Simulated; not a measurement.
# Cd2Pr, PBE +U: a self-consistent calculation at fixed positions

Program: an electronic-structure code (development build), plane waves with its own PAW datasets. The cell is strained, with displaced atoms. It was generated, and needn't be a real material.

## Input

Lengths are in Å, energies in eV and positions fractional. Keys for the starting density, mixing and convergence are left out.

```yaml
crystal:
  lattice:
    - [5.065515, -0.004761, -0.000931]
    - [-2.536881, 4.378642, 0.004879]
    - [-0.000636, 0.003482, 3.468187]
  atoms:
    - { symbol: Cd, position: [0.320022, 0.663945, 0.432424], spin: 0.0 }
    - { symbol: Cd, position: [0.667795, 0.341334, 0.569499], spin: 0.0 }
    - { symbol: Pr, position: [0.984653, 0.99511, 0.971309], spin: 2.0 }
kpoints:
  mp_grid: { grid: [4, 4, 5], shift: [0.5, 0.0, 0.0] }
magnetization:
  spin_polarized: true
scf:
  occupations: { method: fermi_dirac, width: 0.0188 }
hamiltonian:
  pseudopotentials: { kind: paw }
  xc: pbe
  hubbard:
    projectors: all-electron-ortho-atomic
    sites: [{ species: Pr, l: f, u: 4.72, j: 0.56 }]
basis:
  ecutwfc: 420
```

## Result

- Free energy: -23444.0272 eV per cell, -7814.6757 eV per atom (its zero depends on the PAW datasets)
- Energy extrapolated to zero smearing: -23444.0262 eV per cell
- Valence electrons: 53
- k-points at the start of the run: 40
- Spin: collinear
- Total spin moment of the cell: about 2.2 μB

Electrons near each atom are the smooth valence density's integral over a sphere (radii in Å: Cd 1.40, Pr 1.40). The spheres may overlap, only waves up to 11 Å⁻¹ are summed, and the values aren't ionic charges. The spin moments are the program's own, from other spheres that don't overlap.

| Atom | Electrons | Spin moment, μB |
|---|---|---|
| Cd 1 | 18.80 | 0.00 |
| Cd 2 | 18.81 | 0.00 |
| Pr 3 | 10.39 | 2.06 |

Eigenvalues of the Hubbard occupation matrices (spin up; spin down):

- Pr 3 4f: 0.00 0.01 0.01 0.02 0.03 0.99 1.00; 0.00 0.00 0.01 0.01 0.01 0.01 0.01

Long-wave Fourier components of the smooth valence density, as its integral over the cell times exp(-iG·r), in electrons:

| h k l | d, Å | Re | Im |
|---|---|---|---|
| 1 -1 0 | 4.388 | -8.33 | -0.37 |
| 1 0 0 | 4.381 | -6.73 | 0.24 |
| 0 1 0 | 4.376 | -8.96 | 0.55 |
| 0 0 1 | 3.468 | -20.2 | 1.37 |
| 1 -1 -1 | 2.723 | 7.33 | -0.39 |
| 0 1 1 | 2.721 | 25.5 | 0.51 |
| 1 0 1 | 2.720 | 5.75 | 1.34 |
| 1 -1 1 | 2.719 | 25.2 | 2.16 |
| 1 0 -1 | 2.718 | 24.5 | 0.47 |
| 0 1 -1 | 2.716 | 7.84 | -0.75 |
| 2 -1 0 | 2.533 | 27.6 | 2.87 |
| 1 -2 0 | 2.530 | 27.6 | 1.82 |
| 1 1 0 | 2.526 | 27.6 | 1.04 |
| 2 -2 0 | 2.194 | -6.60 | -0.66 |

This state isn't known to be the ground state. An open f shell has many self-consistent states, and a run often ends in a higher one.
